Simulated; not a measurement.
# Sb2LaAl2, PBE: a self-consistent calculation at fixed positions

Program: an electronic-structure code (development build), plane waves with its own PAW datasets. The cell is a known structure type with other elements put in, at an estimated volume. It was generated, and needn't be a real material.

## Input

Lengths are in Å, energies in eV and positions fractional. Keys for the starting density, mixing and convergence are left out.

```yaml
crystal:
  lattice:
    - [0.0, 4.738436, 0.0]
    - [4.738436, 0.0, 0.0]
    - [2.369218, 2.369218, -6.100266]
  atoms:
    - { symbol: Sb, position: [0.38767, 0.38767, 0.22466] }
    - { symbol: Sb, position: [0.61233, 0.61233, 0.77534] }
    - { symbol: La, position: [0.0, 0.0, 0.0] }
    - { symbol: Al, position: [0.75, 0.25, 0.5] }
    - { symbol: Al, position: [0.25, 0.75, 0.5] }
kpoints:
  mp_grid: { grid: [4, 4, 3], shift: [0.5, 0.5, 0.0] }
magnetization:
  spin_polarized: false
scf:
  occupations: { method: methfessel_paxton, width: 0.0758 }
  lower_state_search: "off"
hamiltonian:
  pseudopotentials: { kind: paw }
  xc: pbe
basis:
  ecutwfc: 420
```

## Result

- Free energy: -20294.4267 eV per cell, -4058.8853 eV per atom (its zero depends on the PAW datasets)
- Energy extrapolated to zero smearing: -20294.4258 eV per cell
- Valence electrons: 47
- k-points at the start of the run: 16
- Spin: not polarised

Electrons near each atom are the smooth valence density's integral over a sphere (radii in Å: Sb 1.40, La 1.40, Al 1.40). The spheres may overlap, only waves up to 11 Å⁻¹ are summed, and the values aren't ionic charges.

| Atom | Electrons |
|---|---|
| Sb 1 | 13.19 |
| Sb 2 | 13.19 |
| La 3 | 8.13 |
| Al 4 | 1.86 |
| Al 5 | 1.86 |

Long-wave Fourier components of the smooth valence density, as its integral over the cell times exp(-iG·r), in electrons:

| h k l | d, Å | Re | Im |
|---|---|---|---|
| 0 0 1 | 6.100 | 8.26 | 0.00 |
| 0 1 0 | 4.417 | -10.9 | 0.00 |
| 0 1 1 | 4.417 | -10.9 | 0.00 |
| 1 0 0 | 4.417 | -10.9 | 0.00 |
| 1 0 1 | 4.417 | -10.9 | 0.00 |
| 1 1 1 | 3.351 | 22.6 | 0.00 |
| 1 -1 0 | 3.351 | 22.6 | 0.00 |
| 0 1 2 | 3.086 | 13.5 | 0.00 |
| 0 1 -1 | 3.086 | 13.5 | 0.00 |
| 1 0 2 | 3.086 | 13.5 | 0.00 |
| 1 0 -1 | 3.086 | 13.5 | 0.00 |
| 0 0 2 | 3.050 | -12.1 | 0.00 |
| 1 1 0 | 2.937 | 7.34 | 0.00 |
| 1 1 2 | 2.937 | 7.36 | 0.00 |

This state isn't known to be the ground state.
